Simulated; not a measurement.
# O6Sr2Re2, PBE: a self-consistent calculation at fixed positions

Program: an electronic-structure code (development build), plane waves with its own PAW datasets. The cell is a known structure type with other elements put in, then strained and with its atoms displaced. It was generated, and needn't be a real material.

## Input

Lengths are in Å, energies in eV and positions fractional. Keys for the starting density, mixing and convergence are left out.

```yaml
crystal:
  lattice:
    - [0.001522, 4.051931, 4.051103]
    - [4.05357, 0.000953, 4.051672]
    - [4.05449, 4.05342, 3.2e-05]
  atoms:
    - { symbol: O, position: [0.760545, 0.246289, 0.250609] }
    - { symbol: O, position: [0.247479, 0.757814, 0.249608] }
    - { symbol: O, position: [0.2427, 0.751078, 0.758728] }
    - { symbol: O, position: [0.744695, 0.26452, 0.740915] }
    - { symbol: O, position: [0.247067, 0.249051, 0.746914] }
    - { symbol: O, position: [0.748644, 0.756818, 0.255169] }
    - { symbol: Sr, position: [0.244571, 0.248152, 0.253409] }
    - { symbol: Sr, position: [0.74973, 0.747095, 0.754582] }
    - { symbol: Re, position: [0.50386, 0.500585, 0.50299] }
    - { symbol: Re, position: [0.015635, 0.998061, 0.986531] }
kpoints:
  mp_grid: { grid: [4, 4, 4], shift: [0.0, 0.0, 0.0] }
magnetization:
  spin_polarized: false
scf:
  occupations: { method: fermi_dirac }
  lower_state_search: "off"
hamiltonian:
  pseudopotentials: { kind: paw }
  xc: pbe
basis:
  ecutwfc: 420
```

## Result

- Free energy: -32233.9917 eV per cell, -3223.3992 eV per atom (its zero depends on the PAW datasets)
- Energy extrapolated to zero smearing: -32233.8694 eV per cell
- Valence electrons: 86
- k-points at the start of the run: 36
- Spin: not polarised

Electrons near each atom are the smooth valence density's integral over a sphere (radii in Å: O 0.95, Sr 1.40, Re 1.40). The spheres may overlap, only waves up to 11 Å⁻¹ are summed, and the values aren't ionic charges.

| Atom | Electrons |
|---|---|
| O 1 | 5.70 |
| O 2 | 5.71 |
| O 3 | 5.75 |
| O 4 | 5.74 |
| O 5 | 5.74 |
| O 6 | 5.71 |
| Sr 7 | 7.99 |
| Sr 8 | 7.99 |
| Re 9 | 14.04 |
| Re 10 | 14.14 |

Long-wave Fourier components of the smooth valence density, as its integral over the cell times exp(-iG·r), in electrons:

| h k l | d, Å | Re | Im |
|---|---|---|---|
| 1 1 1 | 4.680 | 0.04 | 0.49 |
| 0 0 1 | 4.680 | -0.30 | 1.09 |
| 0 1 0 | 4.679 | 0.15 | 0.18 |
| 1 0 0 | 4.678 | 0.73 | -0.80 |
| 0 1 1 | 4.053 | 18.7 | 0.43 |
| 1 0 1 | 4.052 | 18.8 | -1.40 |
| 1 1 0 | 4.051 | 18.7 | -2.04 |
| 1 1 2 | 2.867 | 15.4 | 0.24 |
| 1 2 1 | 2.866 | 15.4 | -0.39 |
| 0 1 -1 | 2.865 | 15.5 | 1.21 |
| 1 0 -1 | 2.865 | 15.3 | -1.47 |
| 2 1 1 | 2.865 | 15.4 | -1.55 |
| 1 -1 0 | 2.865 | 15.5 | -1.38 |
| 1 2 2 | 2.445 | 0.57 | 1.08 |

This state isn't known to be the ground state.
